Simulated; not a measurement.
# NaVO3, r2SCAN0: a self-consistent calculation at fixed positions

Program: an electronic-structure code (development build), plane waves with its own PAW datasets. The cell is a known structure type with other elements put in, at an estimated volume. It was generated, and needn't be a real material.

## Input

Lengths are in Å, energies in eV and positions fractional. Keys for the starting density, mixing and convergence are left out.

```yaml
crystal:
  lattice:
    - [3.741973, 0.0, 0.0]
    - [0.0, 3.741973, 0.0]
    - [0.0, 0.0, 3.741973]
  atoms:
    - { symbol: Na, position: [0.0, 0.0, 0.0] }
    - { symbol: V, position: [0.5, 0.5, 0.5] }
    - { symbol: O, position: [0.5, 0.5, 0.0] }
    - { symbol: O, position: [0.0, 0.5, 0.5] }
    - { symbol: O, position: [0.5, 0.0, 0.5] }
kpoints:
  mp_grid: { grid: [3, 3, 3], shift: [0, 0, 0] }
magnetization:
  spin_polarized: false
scf:
  occupations: { method: fermi_dirac }
hamiltonian:
  pseudopotentials: { kind: paw }
  xc: r2scan0
basis:
  ecutwfc: 500
```

## Result

The hybrid ran on the mesh above. Its free energy and density were then corrected to a 5×5×5 mesh, by adding the change that an r2SCAN run showed between the two meshes.

- Free energy: -6111.1626 eV per cell, -1222.2325 eV per atom (its zero depends on the PAW datasets)
- Valence electrons: 40
- k-points at the start of the run: 4
- Spin: not polarised

Electrons near each atom are the smooth valence density's integral over a sphere (radii in Å: Na 1.40, V 1.40, O 0.95). The spheres may overlap, only waves up to 11 Å⁻¹ are summed, and the values aren't ionic charges.

| Atom | Electrons |
|---|---|
| Na 1 | 8.27 |
| V 2 | 13.73 |
| O 3 | 5.77 |
| O 4 | 5.77 |
| O 5 | 5.77 |

Long-wave Fourier components of the smooth valence density, as the integral over the cell of the density times exp(-iG·r), in electrons:

| h k l | d, Å | Re | Im |
|---|---|---|---|
| 0 0 1 | 3.742 | -6.98 | 0.00 |
| 0 1 0 | 3.742 | -6.98 | 0.00 |
| 1 0 0 | 3.742 | -6.98 | 0.00 |
| 0 1 1 | 2.646 | 9.40 | 0.00 |
| 0 1 -1 | 2.646 | 9.40 | 0.00 |
| 1 0 1 | 2.646 | 9.40 | 0.00 |
| 1 0 -1 | 2.646 | 9.40 | 0.00 |
| 1 1 0 | 2.646 | 9.40 | 0.00 |
| 1 -1 0 | 2.646 | 9.40 | 0.00 |
| 1 1 1 | 2.160 | 9.70 | 0.00 |
| 1 1 -1 | 2.160 | 9.70 | 0.00 |
| 1 -1 1 | 2.160 | 9.70 | 0.00 |
| 1 -1 -1 | 2.160 | 9.70 | 0.00 |
| 0 0 2 | 1.871 | 18.4 | 0.00 |

This state isn't known to be the ground state.
